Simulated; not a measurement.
# MnF6Pt, a composed functional: a self-consistent calculation at fixed positions

Program: an electronic-structure code (development build), plane waves with its own PAW datasets. The cell is a known structure type with other elements put in, at an estimated volume. It was generated, and needn't be a real material.

## Input

Lengths are in Å, energies in eV and positions fractional. Keys for the starting density, mixing and convergence are left out.

```yaml
crystal:
  lattice:
    - [5.04837482, 0.0, 0.0]
    - [-2.52418741, 4.37202647, 0.0]
    - [-2.52418741, 1.45734182, 4.66949084]
  atoms:
    - { symbol: Mn, position: [0.5, 0.5, 0.5] }
    - { symbol: F, position: [0.242, 0.118, 0.751] }
    - { symbol: F, position: [0.882, 0.373, 0.751] }
    - { symbol: F, position: [0.627, 0.758, 0.751] }
    - { symbol: F, position: [0.758, 0.882, 0.249] }
    - { symbol: F, position: [0.118, 0.627, 0.249] }
    - { symbol: F, position: [0.373, 0.242, 0.249] }
    - { symbol: Pt, position: [0.0, 0.0, 0.0] }
kpoints:
  mp_grid: { grid: [4, 4, 4], shift: [0.0, 0.0, 0.5] }
magnetization:
  spin_polarized: false
scf:
  occupations: { method: fermi_dirac, width: 0.0213 }
  lower_state_search: "off"
hamiltonian:
  pseudopotentials: { kind: paw }
  xc: { exchange: rpw86, correlation: none }
basis:
  ecutwfc: 420
```

## Result

- Free energy: -21199.6470 eV per cell, -2649.9559 eV per atom (its zero depends on the PAW datasets)
- Energy extrapolated to zero smearing: -21199.6303 eV per cell
- Valence electrons: 75
- k-points at the start of the run: 12
- Spin: not polarised

Electrons near each atom are the smooth valence density's integral over a sphere (radii in Å: Mn 1.40, F 0.96, Pt 1.40). The spheres may overlap, only waves up to 11 Å⁻¹ are summed, and the values aren't ionic charges.

| Atom | Electrons |
|---|---|
| Mn 1 | 14.61 |
| F 2 | 6.73 |
| F 3 | 6.73 |
| F 4 | 6.73 |
| F 5 | 6.73 |
| F 6 | 6.73 |
| F 7 | 6.73 |
| Pt 8 | 17.46 |

Long-wave Fourier components of the smooth valence density, as its integral over the cell times exp(-iG·r), in electrons:

| h k l | d, Å | Re | Im |
|---|---|---|---|
| 0 0 1 | 4.670 | 1.80 | 0.00 |
| 0 1 0 | 4.173 | 2.40 | 0.00 |
| 1 0 0 | 4.173 | 2.40 | 0.00 |
| 1 -1 -1 | 4.173 | 2.40 | 0.00 |
| 0 1 1 | 3.709 | 28.3 | 0.00 |
| 1 0 -1 | 3.709 | 28.3 | 0.00 |
| 1 -1 0 | 3.709 | 28.3 | 0.00 |
| 1 0 1 | 2.733 | 15.3 | 0.00 |
| 1 -1 -2 | 2.733 | 15.3 | 0.00 |
| 0 1 -1 | 2.733 | 15.3 | 0.00 |
| 2 -1 -1 | 2.524 | 4.24 | 0.00 |
| 1 1 0 | 2.524 | 4.24 | 0.00 |
| 1 -2 -1 | 2.524 | 4.24 | 0.00 |
| 0 1 2 | 2.359 | -1.31 | 0.00 |

This state isn't known to be the ground state.
